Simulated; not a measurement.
# Pd2InDy, r2SCAN: a self-consistent calculation at fixed positions

Program: an electronic-structure code (development build), plane waves with its own PAW datasets. The cell matches entry 1524285 of the Crystallography Open Database, at 1.034 times its volume per atom.

## Input

Lengths are in Å, energies in eV and positions fractional. Keys for the starting density, mixing and convergence are left out.

```yaml
crystal:
  lattice:
    - [0.0, 3.397741, 3.397741]
    - [3.397741, 0.0, 3.397741]
    - [3.397741, 3.397741, 0.0]
  atoms:
    - { symbol: Pd, position: [0.25, 0.25, 0.25] }
    - { symbol: Pd, position: [0.75, 0.75, 0.75] }
    - { symbol: In, position: [0.0, 0.0, 0.0] }
    - { symbol: Dy, position: [0.5, 0.5, 0.5] }
kpoints:
  mp_grid: { grid: [5, 5, 5], shift: [0.0, 0.0, 0.0] }
magnetization:
  spin_polarized: false
scf:
  occupations: { method: gaussian, width: 0.0532 }
  lower_state_search: standard
hamiltonian:
  pseudopotentials: { kind: paw }
  xc: r2scan
basis:
  ecutwfc: 500
```

## Result

- Free energy: -30199.7700 eV per cell, -7549.9425 eV per atom (its zero depends on the PAW datasets)
- Energy extrapolated to zero smearing: -30199.7509 eV per cell
- Valence electrons: 69
- k-points at the start of the run: 63 (the crystal's symmetry wasn't imposed)
- Spin: not polarised

Electrons near each atom are the smooth valence density's integral over a sphere (radii in Å: Pd 1.40, In 1.40, Dy 1.40). The spheres may overlap, only waves up to 11 Å⁻¹ are summed, and the values aren't ionic charges.

| Atom | Electrons |
|---|---|
| Pd 1 | 17.30 |
| Pd 2 | 17.30 |
| In 3 | 11.51 |
| Dy 4 | 17.91 |

Long-wave Fourier components of the smooth valence density, as the integral over the cell of the density times exp(-iG·r), in electrons:

| h k l | d, Å | Re | Im |
|---|---|---|---|
| 0 1 0 | 3.923 | -5.59 | 0.00 |
| 1 0 0 | 3.923 | -5.59 | 0.00 |
| 1 1 1 | 3.923 | -5.59 | 0.00 |
| 0 0 1 | 3.923 | -5.59 | 0.00 |
| 0 1 1 | 3.398 | -3.55 | 0.00 |
| 1 0 1 | 3.398 | -3.55 | 0.00 |
| 1 1 0 | 3.398 | -3.55 | 0.00 |
| 1 -1 0 | 2.403 | 35.4 | 0.00 |
| 0 1 -1 | 2.403 | 35.4 | 0.00 |
| 1 0 -1 | 2.403 | 35.4 | 0.00 |
| 1 2 1 | 2.403 | 35.4 | 0.00 |
| 2 1 1 | 2.403 | 35.4 | 0.00 |
| 1 1 2 | 2.403 | 35.4 | 0.00 |
| 0 2 1 | 2.049 | -3.99 | 0.00 |

This state isn't known to be the ground state. Spin polarisation was switched off, and a magnetic state may lie much lower.
